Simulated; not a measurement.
# Al3As2, PBE: a self-consistent calculation at fixed positions

Program: an electronic-structure code (development build), plane waves with its own PAW datasets. The cell is a known structure type with other elements put in, at an estimated volume. It was generated, and needn't be a real material.

## Input

Lengths are in Å, energies in eV and positions fractional. Keys for the starting density, mixing and convergence are left out.

```yaml
crystal:
  lattice:
    - [2.096098, 3.630545, 0.0]
    - [-2.096098, 3.630545, 0.0]
    - [0.0, 0.0, 6.624534]
  atoms:
    - { symbol: Al, position: [0.0, 0.0, 0.0] }
    - { symbol: As, position: [0.3333, 0.3333, 0.235] }
    - { symbol: As, position: [0.6666, 0.6667, 0.765] }
    - { symbol: Al, position: [0.3333, 0.3333, 0.635] }
    - { symbol: Al, position: [0.6666, 0.6667, 0.365] }
kpoints:
  mp_grid: { grid: [5, 5, 3], shift: [0.0, 0.0, 0.5] }
magnetization:
  spin_polarized: false
scf:
  occupations: { method: fermi_dirac, width: 0.1189 }
  lower_state_search: "off"
hamiltonian:
  pseudopotentials: { kind: paw }
  xc: pbe
basis:
  ecutwfc: 420
```

## Result

- Free energy: -11324.8823 eV per cell, -2264.9765 eV per atom (its zero depends on the PAW datasets)
- Energy extrapolated to zero smearing: -11324.8539 eV per cell
- Valence electrons: 39
- k-points at the start of the run: 24
- Spin: not polarised

Electrons near each atom are the smooth valence density's integral over a sphere (radii in Å: Al 1.40, As 1.40). The spheres may overlap, only waves up to 11 Å⁻¹ are summed, and the values aren't ionic charges.

| Atom | Electrons |
|---|---|
| Al 1 | 1.82 |
| As 2 | 14.18 |
| As 3 | 14.18 |
| Al 4 | 2.09 |
| Al 5 | 2.09 |

Long-wave Fourier components of the smooth valence density, as its integral over the cell times exp(-iG·r), in electrons:

| h k l | d, Å | Re | Im |
|---|---|---|---|
| 0 0 1 | 6.625 | 1.88 | 0.00 |
| 0 1 0 | 3.631 | -11.2 | 0.00 |
| 1 0 0 | 3.631 | -11.2 | 0.00 |
| 1 1 0 | 3.631 | -11.2 | 0.00 |
| 0 0 2 | 3.312 | -20.5 | 0.00 |
| 0 1 1 | 3.184 | -17.2 | 0.00 |
| 0 1 -1 | 3.184 | 17.3 | 0.00 |
| 1 0 1 | 3.184 | -17.2 | -0.01 |
| 1 0 -1 | 3.184 | 17.3 | 0.01 |
| 1 1 1 | 3.184 | 17.3 | 0.01 |
| 1 1 -1 | 3.184 | -17.2 | -0.01 |
| 0 1 2 | 2.447 | 5.65 | 0.00 |
| 0 1 -2 | 2.447 | 11.5 | 0.00 |
| 1 0 2 | 2.447 | 5.66 | 0.00 |

This state isn't known to be the ground state.
